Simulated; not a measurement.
# ZnSm, PBE: a self-consistent calculation at fixed positions

Program: an electronic-structure code (development build), plane waves with its own PAW datasets. The cell is a known structure type with other elements put in, then strained and with its atoms displaced. It was generated, and needn't be a real material.

## Input

Lengths are in Å, energies in eV and positions fractional. Keys for the starting density, mixing and convergence are left out.

```yaml
crystal:
  lattice:
    - [3.65618, 0.012876, -0.015272]
    - [0.012876, 3.459668, -0.081808]
    - [-0.015272, -0.081808, 3.651705]
  atoms:
    - { symbol: Zn, position: [0.078141, 0.057067, 0.046102] }
    - { symbol: Sm, position: [0.466063, 0.527233, 0.418973] }
kpoints:
  mp_grid: { grid: [5, 5, 5], shift: [0.0, 0.0, 0.5] }
magnetization:
  spin_polarized: false
scf:
  occupations: { method: fermi_dirac }
  lower_state_search: "off"
hamiltonian:
  pseudopotentials: { kind: paw }
  xc: pbe
basis:
  ecutwfc: 420
```

## Result

- Free energy: -11558.9488 eV per cell, -5779.4744 eV per atom (its zero depends on the PAW datasets)
- Energy extrapolated to zero smearing: -11558.5767 eV per cell
- Valence electrons: 28
- k-points at the start of the run: 63
- Spin: not polarised

Electrons near each atom are the smooth valence density's integral over a sphere (radii in Å: Zn 1.40, Sm 1.40). The spheres may overlap, only waves up to 11 Å⁻¹ are summed, and the values aren't ionic charges.

| Atom | Electrons |
|---|---|
| Zn 1 | 11.40 |
| Sm 2 | 13.85 |

Long-wave Fourier components of the smooth valence density, as its integral over the cell times exp(-iG·r), in electrons:

| h k l | d, Å | Re | Im |
|---|---|---|---|
| 1 0 0 | 3.656 | -1.78 | -6.63 |
| 0 0 1 | 3.649 | 0.02 | -7.71 |
| 0 1 0 | 3.457 | -1.13 | -1.55 |
| 1 0 -1 | 2.593 | 14.6 | -3.69 |
| 1 0 1 | 2.572 | 10.9 | -0.56 |
| 0 1 -1 | 2.569 | 13.3 | -5.11 |
| 1 1 0 | 2.521 | 12.1 | -5.38 |
| 1 -1 0 | 2.503 | 14.0 | 1.67 |
| 0 1 1 | 2.454 | 12.4 | -2.18 |
| 1 1 -1 | 2.113 | 0.51 | -0.95 |
| 1 -1 1 | 2.091 | 2.42 | -7.05 |
| 1 -1 -1 | 2.038 | 1.01 | 1.68 |
| 1 1 1 | 2.037 | -1.94 | -8.60 |
| 2 0 0 | 1.828 | 7.11 | -3.07 |

This state isn't known to be the ground state.
